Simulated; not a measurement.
# Zn2GaNiS4, PBE: a self-consistent calculation at fixed positions

Program: an electronic-structure code (development build), plane waves with its own PAW datasets. The cell is a known structure type with other elements put in, then strained and with its atoms displaced. It was generated, and needn't be a real material.

## Input

Lengths are in Å, energies in eV and positions fractional. Keys for the starting density, mixing and convergence are left out.

```yaml
crystal:
  lattice:
    - [0.000822, 5.281144, -0.00022]
    - [5.260863, 0.000822, -0.0169]
    - [2.647526, 2.6412, -5.21158]
  atoms:
    - { symbol: Zn, position: [0.731973, 0.212974, 0.477984] }
    - { symbol: Zn, position: [0.160979, 0.730092, 0.527387] }
    - { symbol: Ga, position: [0.975024, 0.998498, 0.001149] }
    - { symbol: Ni, position: [0.466407, 0.48905, 0.005389] }
    - { symbol: S, position: [0.610155, 0.629617, 0.288786] }
    - { symbol: S, position: [0.417107, 0.900962, 0.690221] }
    - { symbol: S, position: [0.125919, 0.156427, 0.247516] }
    - { symbol: S, position: [0.857758, 0.324134, 0.751626] }
kpoints:
  mp_grid: { grid: [4, 4, 4], shift: [0.0, 0.5, 0.0] }
magnetization:
  spin_polarized: false
scf:
  occupations: { method: fermi_dirac }
  lower_state_search: "off"
hamiltonian:
  pseudopotentials: { kind: paw }
  xc: pbe
basis:
  ecutwfc: 420
```

## Result

- Free energy: -19871.0835 eV per cell, -2483.8854 eV per atom (its zero depends on the PAW datasets)
- Energy extrapolated to zero smearing: -19870.9793 eV per cell
- Valence electrons: 79
- k-points at the start of the run: 32
- Spin: not polarised

Electrons near each atom are the smooth valence density's integral over a sphere (radii in Å: Zn 1.40, Ga 1.40, Ni 1.38, S 1.32). The spheres may overlap, only waves up to 11 Å⁻¹ are summed, and the values aren't ionic charges.

| Atom | Electrons |
|---|---|
| Zn 1 | 12.32 |
| Zn 2 | 11.55 |
| Ga 3 | 12.34 |
| Ni 4 | 17.72 |
| S 5 | 5.45 |
| S 6 | 5.74 |
| S 7 | 5.77 |
| S 8 | 5.62 |

Long-wave Fourier components of the smooth valence density, as its integral over the cell times exp(-iG·r), in electrons:

| h k l | d, Å | Re | Im |
|---|---|---|---|
| 0 0 1 | 5.203 | 4.19 | -0.49 |
| 1 0 1 | 4.710 | -5.67 | -2.11 |
| 1 0 0 | 4.709 | -1.99 | 0.73 |
| 0 1 1 | 4.707 | -8.74 | -1.16 |
| 0 1 0 | 4.683 | -2.91 | -2.60 |
| 1 1 1 | 3.728 | 7.75 | -1.14 |
| 1 -1 0 | 3.727 | 6.89 | 2.99 |
| 1 1 2 | 3.037 | 36.8 | 22.2 |
| 1 -1 -1 | 3.036 | 37.9 | 16.7 |
| 1 1 0 | 3.024 | 36.1 | 3.27 |
| 1 -1 1 | 3.023 | 39.4 | -5.42 |
| 0 1 2 | 2.904 | 1.20 | 0.21 |
| 1 0 2 | 2.899 | -7.59 | -1.17 |
| 1 0 -1 | 2.899 | -7.72 | -3.49 |

This state isn't known to be the ground state.
